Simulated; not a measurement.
# CdPd3O2, PBE: a self-consistent calculation at fixed positions

Program: an electronic-structure code (development build), plane waves with its own PAW datasets. The system is an isolated atom, molecule or cluster in a periodic box.

## Input

Lengths are in Å, energies in eV and positions fractional. Keys for the starting density, mixing and convergence are left out.

```yaml
crystal:
  lattice:
    - [15.151611, 0.0, 0.0]
    - [0.0, 15.151611, 0.0]
    - [0.0, 0.0, 15.151611]
  atoms:
    - { symbol: Cd, position: [0.5, 0.5, 0.5] }
    - { symbol: Pd, position: [0.593314374, 0.5, 0.313371252], spin: 1 }
    - { symbol: O, position: [0.593314374, 0.406685626, 0.406685626] }
    - { symbol: O, position: [0.593314374, 0.593314374, 0.406685626] }
    - { symbol: Pd, position: [0.686628748, 0.593314374, 0.5], spin: 1 }
    - { symbol: Pd, position: [0.686628748, 0.406685626, 0.5], spin: 1 }
kpoints:
  mp_grid: { grid: [1, 1, 1], shift: [0.0, 0.0, 0.0] }
magnetization:
  spin_polarized: true
scf:
  occupations: { method: methfessel_paxton, width: 0.024 }
hamiltonian:
  pseudopotentials: { kind: paw }
  xc: pbe
basis:
  ecutwfc: 420
```

## Result

- Free energy: -30297.1835 eV per cell, -5049.5306 eV per atom (its zero depends on the PAW datasets)
- Energy extrapolated to zero smearing: -30297.1835 eV per cell
- Valence electrons: 86
- k-points at the start of the run: 1
- Spin: collinear
- Total spin moment of the cell: about 2.0 μB

Electrons near each atom are the smooth valence density's integral over a sphere (radii in Å: Cd 1.40, Pd 1.40, O 0.95). The spheres may overlap, only waves up to 11 Å⁻¹ are summed, and the values aren't ionic charges. The spin moments are the program's own, from other spheres that don't overlap.

| Atom | Electrons | Spin moment, μB |
|---|---|---|
| Cd 1 | 18.53 | 0.10 |
| Pd 2 | 17.17 | 0.08 |
| O 3 | 5.50 | 0.25 |
| O 4 | 5.50 | 0.25 |
| Pd 5 | 17.07 | 0.33 |
| Pd 6 | 17.07 | 0.33 |

Long-wave Fourier components of the smooth valence density, as its integral over the cell times exp(-iG·r), in electrons:

| h k l | d, Å | Re | Im |
|---|---|---|---|
| 0 0 1 | 15.152 | -71.7 | -22.9 |
| 0 1 0 | 15.152 | -76.5 | 0.00 |
| 1 0 0 | 15.152 | -58.0 | 48.8 |
| 0 1 1 | 10.714 | 63.0 | 21.4 |
| 0 1 -1 | 10.714 | 63.0 | -21.4 |
| 1 0 1 | 10.714 | 59.1 | -22.4 |
| 1 0 -1 | 10.714 | 34.0 | -59.8 |
| 1 1 0 | 10.714 | 53.0 | -41.6 |
| 1 -1 0 | 10.714 | 53.0 | -41.6 |
| 1 1 1 | 8.748 | -53.8 | 16.8 |
| 1 1 -1 | 8.748 | -30.5 | 51.7 |
| 1 -1 1 | 8.748 | -53.8 | 16.8 |
| 1 -1 -1 | 8.748 | -30.5 | 51.7 |
| 0 0 2 | 7.576 | 44.7 | 22.9 |

This state isn't known to be the ground state.
